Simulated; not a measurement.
# Sb2Fe2Cl2S4, PBE: a self-consistent calculation at fixed positions

Program: an electronic-structure code (development build), plane waves with its own PAW datasets. The cell is a known structure type with other elements put in, at an estimated volume. It was generated, and needn't be a real material.

## Input

Lengths are in Å, energies in eV and positions fractional. Keys for the starting density, mixing and convergence are left out.

```yaml
crystal:
  lattice:
    - [0.0, 3.781569, 0.0]
    - [6.223091, -1.890784, 0.0]
    - [0.180036, 0.0, -9.29201]
  atoms:
    - { symbol: Sb, position: [0.28673, 0.57346, 0.31185] }
    - { symbol: Sb, position: [0.71327, 0.42654, 0.68815] }
    - { symbol: Fe, position: [0.0, 0.0, 0.0] }
    - { symbol: Fe, position: [0.0, 0.0, 0.5] }
    - { symbol: Cl, position: [0.36487, 0.72974, 0.92411] }
    - { symbol: Cl, position: [0.63513, 0.27026, 0.07589] }
    - { symbol: S, position: [0.35424, 0.70848, 0.54971] }
    - { symbol: S, position: [0.64576, 0.29152, 0.45029] }
    - { symbol: S, position: [0.91539, 0.83078, 0.25877] }
    - { symbol: S, position: [0.08461, 0.16922, 0.74123] }
kpoints:
  mp_grid: { grid: [5, 3, 2], shift: [0.5, 0.0, 0.5] }
magnetization:
  spin_polarized: false
scf:
  occupations: { method: fermi_dirac }
  lower_state_search: "off"
hamiltonian:
  pseudopotentials: { kind: paw }
  xc: pbe
basis:
  ecutwfc: 420
```

## Result

- Free energy: -27697.5848 eV per cell, -2769.7585 eV per atom (its zero depends on the PAW datasets)
- Energy extrapolated to zero smearing: -27697.4241 eV per cell
- Valence electrons: 100
- k-points at the start of the run: 15
- Spin: not polarised

Electrons near each atom are the smooth valence density's integral over a sphere (radii in Å: Sb 1.40, Fe 1.40, Cl 1.28, S 1.32). The spheres may overlap, only waves up to 11 Å⁻¹ are summed, and the values aren't ionic charges.

| Atom | Electrons |
|---|---|
| Sb 1 | 13.08 |
| Sb 2 | 13.08 |
| Fe 3 | 15.01 |
| Fe 4 | 15.23 |
| Cl 5 | 6.12 |
| Cl 6 | 6.12 |
| S 7 | 5.35 |
| S 8 | 5.35 |
| S 9 | 5.34 |
| S 10 | 5.34 |

Long-wave Fourier components of the smooth valence density, as its integral over the cell times exp(-iG·r), in electrons:

| h k l | d, Å | Re | Im |
|---|---|---|---|
| 0 0 1 | 9.292 | -9.99 | 0.00 |
| 0 1 0 | 6.222 | 6.92 | 0.00 |
| 0 1 1 | 5.217 | 18.8 | 0.00 |
| 0 1 -1 | 5.124 | -1.17 | 0.00 |
| 0 0 2 | 4.646 | 15.4 | 0.00 |
| 0 1 2 | 3.758 | 22.4 | 0.00 |
| 0 1 -2 | 3.689 | 43.0 | 0.00 |
| 1 0 0 | 3.618 | 16.3 | 0.00 |
| 1 -1 0 | 3.618 | 16.3 | 0.00 |
| 1 0 1 | 3.378 | -9.76 | 0.00 |
| 1 -1 -1 | 3.378 | -9.76 | 0.00 |
| 1 -1 1 | 3.365 | 9.99 | 0.00 |
| 1 0 -1 | 3.365 | 9.99 | 0.00 |
| 0 2 0 | 3.111 | 19.3 | 0.00 |

This state isn't known to be the ground state.
